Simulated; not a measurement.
# Bi4, PBE: a self-consistent calculation at fixed positions

Program: an electronic-structure code (development build), plane waves with its own PAW datasets. The cell is a known structure type with other elements put in, at an estimated volume. It was generated, and needn't be a real material.

## Input

Lengths are in Å, energies in eV and positions fractional. Keys for the starting density, mixing and convergence are left out.

```yaml
crystal:
  lattice:
    - [-4.152366, 0.0, 0.0]
    - [0.0, -5.090366, 0.0]
    - [2.076183, 0.0, 6.268585]
  atoms:
    - { symbol: Bi, position: [0.098, 0.91, 0.196] }
    - { symbol: Bi, position: [0.598, 0.59, 0.196] }
    - { symbol: Bi, position: [0.902, 0.09, 0.804] }
    - { symbol: Bi, position: [0.402, 0.41, 0.804] }
kpoints:
  mp_grid: { grid: [5, 4, 3], shift: [0.5, 0.0, 0.0] }
magnetization:
  spin_polarized: false
scf:
  occupations: { method: fermi_dirac }
  lower_state_search: "off"
hamiltonian:
  pseudopotentials: { kind: paw }
  xc: pbe
basis:
  ecutwfc: 420
```

## Result

- Free energy: -49581.4378 eV per cell, -12395.3595 eV per atom (its zero depends on the PAW datasets)
- Energy extrapolated to zero smearing: -49581.4326 eV per cell
- Valence electrons: 60
- k-points at the start of the run: 24
- Spin: not polarised

Electrons near each atom are the smooth valence density's integral over a sphere (radii in Å: Bi 1.40). The spheres may overlap, only waves up to 11 Å⁻¹ are summed, and the values aren't ionic charges.

| Atom | Electrons |
|---|---|
| Bi 1 | 13.20 |
| Bi 2 | 13.20 |
| Bi 3 | 13.20 |
| Bi 4 | 13.20 |

Long-wave Fourier components of the smooth valence density, as its integral over the cell times exp(-iG·r), in electrons:

| h k l | d, Å | Re | Im |
|---|---|---|---|
| 0 0 1 | 6.269 | 16.8 | 0.00 |
| 0 1 1 | 3.952 | 20.3 | 0.00 |
| 0 1 -1 | 3.952 | -20.3 | 0.00 |
| 0 0 2 | 3.134 | -25.7 | 0.00 |
| 1 1 0 | 3.117 | 22.8 | 0.00 |
| 1 1 -1 | 3.117 | 22.8 | 0.00 |
| 1 -1 0 | 3.117 | 22.8 | 0.00 |
| 1 -1 -1 | 3.117 | 22.8 | 0.00 |
| 0 1 2 | 2.669 | 9.37 | 0.00 |
| 0 1 -2 | 2.669 | -9.37 | 0.00 |
| 1 1 1 | 2.550 | -6.07 | 0.00 |
| 1 1 -2 | 2.550 | -6.06 | 0.00 |
| 1 -1 1 | 2.550 | -6.07 | 0.00 |
| 1 -1 -2 | 2.550 | -6.06 | 0.00 |

This state isn't known to be the ground state.
